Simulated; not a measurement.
# As2Li2O6, r2SCAN +U: a self-consistent calculation at fixed positions

Program: an electronic-structure code (development build), plane waves with its own PAW datasets. The cell matches entry 1529820 of the Crystallography Open Database, at 0.994 times its volume per atom.

## Input

Lengths are in Å, energies in eV and positions fractional. Keys for the starting density, mixing and convergence are left out.

```yaml
crystal:
  lattice:
    - [2.399174, 4.155491, 0.0]
    - [-2.399174, 4.155491, 0.0]
    - [0.0, -2.770327, 4.727161]
  atoms:
    - { symbol: As, position: [0.3386, 0.3386, 0.0158] }
    - { symbol: As, position: [0.6614, 0.6614, 0.9842] }
    - { symbol: Li, position: [0.139, 0.139, 0.417] }
    - { symbol: Li, position: [0.861, 0.861, 0.583] }
    - { symbol: O, position: [0.2987, 0.5477, 0.7821] }
    - { symbol: O, position: [0.9357, 0.2987, 0.7821] }
    - { symbol: O, position: [0.5477, 0.9357, 0.7821] }
    - { symbol: O, position: [0.7013, 0.4523, 0.2179] }
    - { symbol: O, position: [0.0643, 0.7013, 0.2179] }
    - { symbol: O, position: [0.4523, 0.0643, 0.2179] }
kpoints:
  mp_grid: { grid: [5, 5, 4], shift: [0.5, 0.5, 0.0] }
magnetization:
  spin_polarized: false
scf:
  occupations: { method: fermi_dirac }
  lower_state_search: "off"
hamiltonian:
  pseudopotentials: { kind: paw }
  xc: r2scan
  hubbard:
    projectors: all-electron-ortho-atomic
    sites: [{ species: As, l: p, u_eff: 4.57 }]
basis:
  ecutwfc: 500
```

## Result

- Free energy: -13546.4411 eV per cell, -1354.6441 eV per atom (its zero depends on the PAW datasets)
- Energy extrapolated to zero smearing: -13546.4411 eV per cell
- Valence electrons: 72
- k-points at the start of the run: 51
- Spin: not polarised

Electrons near each atom are the smooth valence density's integral over a sphere (radii in Å: As 1.40, Li 1.40, O 0.95). The spheres may overlap, only waves up to 11 Å⁻¹ are summed, and the values aren't ionic charges.

| Atom | Electrons |
|---|---|
| As 1 | 16.34 |
| As 2 | 16.34 |
| Li 3 | 3.20 |
| Li 4 | 3.20 |
| O 5 | 5.87 |
| O 6 | 5.87 |
| O 7 | 5.87 |
| O 8 | 5.87 |
| O 9 | 5.87 |
| O 10 | 5.87 |

Eigenvalues of the Hubbard occupation matrices (for one spin):

- As 1 4p: 0.32 0.32 0.32
- As 2 4p: 0.32 0.32 0.32

Long-wave Fourier components of the smooth valence density, as the integral over the cell of the density times exp(-iG·r), in electrons:

| h k l | d, Å | Re | Im |
|---|---|---|---|
| 0 0 1 | 4.727 | 26.6 | 0.00 |
| 0 1 0 | 3.988 | -12.6 | 0.00 |
| 1 0 0 | 3.988 | -12.6 | 0.00 |
| 1 1 -1 | 3.988 | -12.6 | 0.00 |
| 0 1 -1 | 3.585 | -13.4 | 0.00 |
| 1 0 -1 | 3.585 | -13.4 | 0.00 |
| 1 1 0 | 3.585 | -13.4 | 0.00 |
| 0 1 1 | 2.697 | -12.8 | 0.00 |
| 1 0 1 | 2.697 | -12.8 | 0.00 |
| 1 1 -2 | 2.697 | -12.8 | 0.00 |
| 1 2 -1 | 2.399 | 9.34 | 0.00 |
| 2 1 -1 | 2.399 | 9.34 | 0.00 |
| 1 -1 0 | 2.399 | 9.34 | 0.00 |
| 0 0 2 | 2.364 | -2.56 | 0.00 |

This state isn't known to be the ground state.
